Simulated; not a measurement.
# Sr2HMoO6, a composed functional: a self-consistent calculation at fixed positions

Program: an electronic-structure code (development build), plane waves with its own PAW datasets. The cell is a known structure type with other elements put in, at an estimated volume. It was generated, and needn't be a real material.

## Input

Lengths are in Å, energies in eV and positions fractional. Keys for the starting density, mixing and convergence are left out.

```yaml
crystal:
  lattice:
    - [-2.78204484, 2.77569198, 3.91969411]
    - [2.76972397, -2.77569198, 3.91969411]
    - [2.78204484, 2.77569198, -3.91969411]
  atoms:
    - { symbol: Sr, position: [0.249, 0.751, 0.502] }
    - { symbol: Sr, position: [0.751, 0.249, 0.498] }
    - { symbol: H, position: [0.0, 0.0, 0.0] }
    - { symbol: Mo, position: [0.5, 0.5, 0.0] }
    - { symbol: O, position: [0.251, 0.288, 0.037] }
    - { symbol: O, position: [0.749, 0.712, 0.963] }
    - { symbol: O, position: [0.2023, 0.2323, 0.502] }
    - { symbol: O, position: [0.2697, 0.7677, 0.97] }
    - { symbol: O, position: [0.7977, 0.7677, 0.498] }
    - { symbol: O, position: [0.7303, 0.2323, 0.03] }
kpoints:
  mp_grid: { grid: [4, 4, 5], shift: [0.5, 0.0, 0.5] }
magnetization:
  spin_polarized: false
scf:
  occupations: { method: fermi_dirac }
  lower_state_search: "off"
hamiltonian:
  pseudopotentials: { kind: paw }
  xc: { exchange: { rpbe: 0.28, rpw86: 0.72 }, correlation: pbe }
basis:
  ecutwfc: 420
```

## Result

- Free energy: -15584.5062 eV per cell, -1558.4506 eV per atom (its zero depends on the PAW datasets)
- Energy extrapolated to zero smearing: -15584.3903 eV per cell
- Valence electrons: 71
- k-points at the start of the run: 40
- Spin: not polarised

Electrons near each atom are the smooth valence density's integral over a sphere (radii in Å: Sr 1.40, H 0.66, Mo 1.40, O 0.95). The spheres may overlap, only waves up to 11 Å⁻¹ are summed, and the values aren't ionic charges.

| Atom | Electrons |
|---|---|
| Sr 1 | 8.07 |
| Sr 2 | 8.07 |
| H 3 | 0.29 |
| Mo 4 | 13.35 |
| O 5 | 5.61 |
| O 6 | 5.61 |
| O 7 | 5.61 |
| O 8 | 5.61 |
| O 9 | 5.61 |
| O 10 | 5.61 |

Long-wave Fourier components of the smooth valence density, as its integral over the cell times exp(-iG·r), in electrons:

| h k l | d, Å | Re | Im |
|---|---|---|---|
| 1 0 -1 | 4.534 | -14.0 | 0.00 |
| 0 1 -1 | 4.530 | -7.64 | 0.00 |
| 1 0 0 | 4.530 | -7.64 | 0.00 |
| 0 1 0 | 4.527 | -9.57 | 0.00 |
| 0 0 1 | 3.926 | 7.61 | 0.00 |
| 1 -1 0 | 3.926 | 7.61 | 0.00 |
| 1 1 -1 | 3.920 | 6.21 | 0.00 |
| 1 -1 -1 | 2.776 | 6.62 | 0.00 |
| 1 -1 1 | 2.776 | 7.41 | 0.00 |
| 1 1 -2 | 2.775 | 6.68 | 0.00 |
| 2 0 -1 | 2.775 | 6.68 | 0.00 |
| 0 2 -1 | 2.772 | 7.92 | 0.00 |
| 1 1 0 | 2.772 | 7.92 | 0.00 |
| 1 0 -2 | 2.368 | -3.03 | 0.00 |

This state isn't known to be the ground state.
